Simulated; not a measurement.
# Cs2Li2Cl6, PBE: a self-consistent calculation at fixed positions

Program: an electronic-structure code (development build), plane waves with its own PAW datasets. The cell is a known structure type with other elements put in, at an estimated volume. It was generated, and needn't be a real material.

## Input

Lengths are in Å, energies in eV and positions fractional. Keys for the starting density, mixing and convergence are left out.

```yaml
crystal:
  lattice:
    - [7.152671, 0.0, 0.0]
    - [-3.576335, 6.194396, 0.0]
    - [0.0, 0.0, 5.990271]
  atoms:
    - { symbol: Cs, position: [0.3333, 0.6667, 0.75] }
    - { symbol: Cs, position: [0.6666, 0.3333, 0.25] }
    - { symbol: Li, position: [0.0, 0.0, 0.0] }
    - { symbol: Li, position: [0.0, 0.0, 0.5] }
    - { symbol: Cl, position: [0.1545, 0.8455, 0.25] }
    - { symbol: Cl, position: [0.309, 0.1545, 0.75] }
    - { symbol: Cl, position: [0.1545, 0.309, 0.25] }
    - { symbol: Cl, position: [0.8455, 0.1545, 0.75] }
    - { symbol: Cl, position: [0.691, 0.8455, 0.25] }
    - { symbol: Cl, position: [0.8455, 0.691, 0.75] }
kpoints:
  mp_grid: { grid: [3, 3, 3], shift: [0.0, 0.0, 0.5] }
magnetization:
  spin_polarized: false
scf:
  occupations: { method: fermi_dirac, width: 0.0448 }
  lower_state_search: "off"
hamiltonian:
  pseudopotentials: { kind: paw }
  xc: pbe
basis:
  ecutwfc: 420
```

## Result

- Free energy: -18241.5015 eV per cell, -1824.1501 eV per atom (its zero depends on the PAW datasets)
- Energy extrapolated to zero smearing: -18241.4357 eV per cell
- Valence electrons: 66
- k-points at the start of the run: 8
- Spin: not polarised

Electrons near each atom are the smooth valence density's integral over a sphere (radii in Å: Cs 1.40, Li 1.40, Cl 1.28). The spheres may overlap, only waves up to 11 Å⁻¹ are summed, and the values aren't ionic charges.

| Atom | Electrons |
|---|---|
| Cs 1 | 6.69 |
| Cs 2 | 6.69 |
| Li 3 | 3.01 |
| Li 4 | 3.01 |
| Cl 5 | 6.13 |
| Cl 6 | 6.13 |
| Cl 7 | 6.13 |
| Cl 8 | 6.13 |
| Cl 9 | 6.13 |
| Cl 10 | 6.13 |

Long-wave Fourier components of the smooth valence density, as its integral over the cell times exp(-iG·r), in electrons:

| h k l | d, Å | Re | Im |
|---|---|---|---|
| 0 1 0 | 6.194 | 7.59 | 0.00 |
| 1 0 0 | 6.194 | 7.58 | 0.00 |
| 1 -1 0 | 6.194 | 7.58 | 0.00 |
| 0 1 1 | 4.306 | -1.50 | 0.00 |
| 0 1 -1 | 4.306 | 1.50 | 0.00 |
| 1 -1 1 | 4.306 | -1.50 | 0.00 |
| 1 -1 -1 | 4.306 | 1.50 | 0.00 |
| 1 0 1 | 4.306 | 1.50 | 0.00 |
| 1 0 -1 | 4.306 | -1.50 | 0.00 |
| 1 -2 0 | 3.576 | 3.87 | 0.00 |
| 1 1 0 | 3.576 | 3.87 | 0.00 |
| 2 -1 0 | 3.576 | 3.87 | 0.01 |
| 0 2 0 | 3.097 | -10.2 | 0.00 |
| 2 0 0 | 3.097 | -10.2 | 0.00 |

This state isn't known to be the ground state.
